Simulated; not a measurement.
# Co3S2Sn2, r2SCAN +U: a self-consistent calculation at fixed positions

Program: an electronic-structure code (development build), plane waves with its own PAW datasets. The cell is strained, with displaced atoms. It was generated, and needn't be a real material.

## Input

Lengths are in Å, energies in eV and positions fractional. Keys for the starting density, mixing and convergence are left out.

```yaml
crystal:
  lattice:
    - [2.671548, 4.635537, 0.007182]
    - [-2.711164, 4.658409, 0.022761]
    - [0.00048, -3.083858, 4.374675]
  atoms:
    - { symbol: Co, position: [0.996552, 0.003991, 0.494563], spin: 3.0 }
    - { symbol: Co, position: [0.493881, 0.991227, 0.489265], spin: 3.0 }
    - { symbol: Co, position: [0.993106, 0.482535, 0.499358], spin: 3.0 }
    - { symbol: S, position: [0.273525, 0.285803, 0.825212], spin: 0.0 }
    - { symbol: S, position: [0.706301, 0.732453, 0.141704], spin: 0.0 }
    - { symbol: Sn, position: [0.502344, 0.496722, 0.500249], spin: 0.0 }
    - { symbol: Sn, position: [0.005756, 0.000468, 0.009775], spin: 0.0 }
kpoints:
  mp_grid: { grid: [4, 4, 4], shift: [0.5, 0.5, 0.5] }
magnetization:
  spin_polarized: true
scf:
  occupations: { method: fermi_dirac, width: 0.0138 }
hamiltonian:
  pseudopotentials: { kind: paw }
  xc: r2scan
  hubbard:
    projectors: all-electron-ortho-atomic
    sites: [{ species: Co, l: d, u_eff: 6.89 }]
basis:
  ecutwfc: 500
```

## Result

- Free energy: -29275.9491 eV per cell, -4182.2784 eV per atom (its zero depends on the PAW datasets)
- Energy extrapolated to zero smearing: -29275.9490 eV per cell
- Valence electrons: 91
- k-points at the start of the run: 32
- Spin: collinear
- Total spin moment of the cell: about 3.6 μB

Electrons near each atom are the smooth valence density's integral over a sphere (radii in Å: Co 1.39, S 1.32, Sn 1.40). The spheres may overlap, only waves up to 11 Å⁻¹ are summed, and the values aren't ionic charges. The spin moments are the program's own, from other spheres that don't overlap.

| Atom | Electrons | Spin moment, μB |
|---|---|---|
| Co 1 | 17.17 | 1.54 |
| Co 2 | 17.20 | 1.52 |
| Co 3 | 17.22 | 1.49 |
| S 4 | 5.87 | -0.17 |
| S 5 | 5.63 | -0.16 |
| Sn 6 | 12.39 | -0.16 |
| Sn 7 | 12.28 | -0.04 |

Long-wave Fourier components of the smooth valence density, as its integral over the cell times exp(-iG·r), in electrons:

| h k l | d, Å | Re | Im |
|---|---|---|---|
| 0 1 0 | 4.417 | 13.3 | -1.36 |
| 0 0 1 | 4.385 | -39.4 | -1.71 |
| 1 0 0 | 4.374 | 12.8 | 0.04 |
| 1 1 -1 | 4.373 | 12.8 | 3.44 |
| 1 1 0 | 3.807 | -1.16 | -3.87 |
| 0 1 -1 | 3.796 | -1.28 | 4.31 |
| 1 0 -1 | 3.795 | -1.40 | -0.39 |
| 0 1 1 | 2.700 | 5.98 | -0.39 |
| 1 2 -1 | 2.695 | 7.37 | -1.68 |
| 1 -1 0 | 2.691 | 6.95 | 1.58 |
| 1 0 1 | 2.681 | 5.64 | -0.28 |
| 1 1 -2 | 2.676 | 5.81 | -2.06 |
| 2 1 -1 | 2.675 | 6.71 | 1.40 |
| 1 2 0 | 2.305 | 12.1 | 0.42 |

This state isn't known to be the ground state.
